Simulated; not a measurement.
# Se4Nd4F4, PBE: a self-consistent calculation at fixed positions

Program: an electronic-structure code (development build), plane waves with its own PAW datasets. The cell is a known structure type with other elements put in, then strained and with its atoms displaced. It was generated, and needn't be a real material.

## Input

Lengths are in Å, energies in eV and positions fractional. Keys for the starting density, mixing and convergence are left out.

```yaml
crystal:
  lattice:
    - [9.711301, -0.050132, 0.331279]
    - [-0.031934, 6.183815, 0.051871]
    - [0.136362, 0.033518, 4.04412]
  atoms:
    - { symbol: Se, position: [0.425385, 0.237267, 0.247073] }
    - { symbol: Se, position: [0.57609, 0.776873, 0.726454] }
    - { symbol: Se, position: [0.919924, 0.277304, 0.2677] }
    - { symbol: Se, position: [0.071653, 0.731237, 0.747045] }
    - { symbol: Nd, position: [0.161139, 0.032401, 0.255213] }
    - { symbol: Nd, position: [0.830282, 0.959151, 0.748879] }
    - { symbol: Nd, position: [0.656569, 0.457082, 0.275545] }
    - { symbol: Nd, position: [0.333513, 0.529095, 0.74491] }
    - { symbol: F, position: [0.468288, 0.097046, 0.758993] }
    - { symbol: F, position: [0.529008, 0.909443, 0.247487] }
    - { symbol: F, position: [0.965168, 0.416226, 0.749107] }
    - { symbol: F, position: [0.03229, 0.598368, 0.250205] }
kpoints:
  mp_grid: { grid: [2, 3, 5], shift: [0.5, 0.5, 0.5] }
magnetization:
  spin_polarized: false
scf:
  occupations: { method: fermi_dirac }
  lower_state_search: "off"
hamiltonian:
  pseudopotentials: { kind: paw }
  xc: pbe
basis:
  ecutwfc: 420
```

## Result

- Free energy: -54427.9890 eV per cell, -4535.6657 eV per atom (its zero depends on the PAW datasets)
- Energy extrapolated to zero smearing: -54426.8025 eV per cell
- Valence electrons: 148
- k-points at the start of the run: 15
- Spin: not polarised

Electrons near each atom are the smooth valence density's integral over a sphere (radii in Å: Se 1.40, Nd 1.40, F 0.96). The spheres may overlap, only waves up to 11 Å⁻¹ are summed, and the values aren't ionic charges.

| Atom | Electrons |
|---|---|
| Se 1 | 15.29 |
| Se 2 | 15.23 |
| Se 3 | 15.19 |
| Se 4 | 15.26 |
| Nd 5 | 11.62 |
| Nd 6 | 11.65 |
| Nd 7 | 11.67 |
| Nd 8 | 11.62 |
| F 9 | 6.69 |
| F 10 | 6.69 |
| F 11 | 6.70 |
| F 12 | 6.70 |

Long-wave Fourier components of the smooth valence density, as the integral over the cell of the density times exp(-iG·r), in electrons:

| h k l | d, Å | Re | Im |
|---|---|---|---|
| 1 0 0 | 9.694 | -0.65 | 0.79 |
| 0 1 0 | 6.183 | -0.70 | -0.15 |
| 1 -1 0 | 5.239 | -6.46 | -1.48 |
| 1 1 0 | 5.187 | -6.55 | 2.68 |
| 2 0 0 | 4.847 | 36.8 | 0.01 |
| 0 0 1 | 4.037 | -5.02 | 0.04 |
| 2 -1 0 | 3.836 | -39.8 | -2.82 |
| 1 0 1 | 3.820 | -0.20 | -1.71 |
| 2 1 0 | 3.794 | 37.9 | -1.08 |
| 1 0 -1 | 3.640 | 0.64 | -2.80 |
| 0 1 1 | 3.407 | -39.4 | 0.24 |
| 0 1 -1 | 3.354 | 41.9 | -1.57 |
| 1 1 1 | 3.267 | -24.2 | 0.87 |
| 1 -1 1 | 3.232 | -23.1 | -1.48 |

This state isn't known to be the ground state. Spin polarisation was switched off, and a magnetic state may lie much lower.
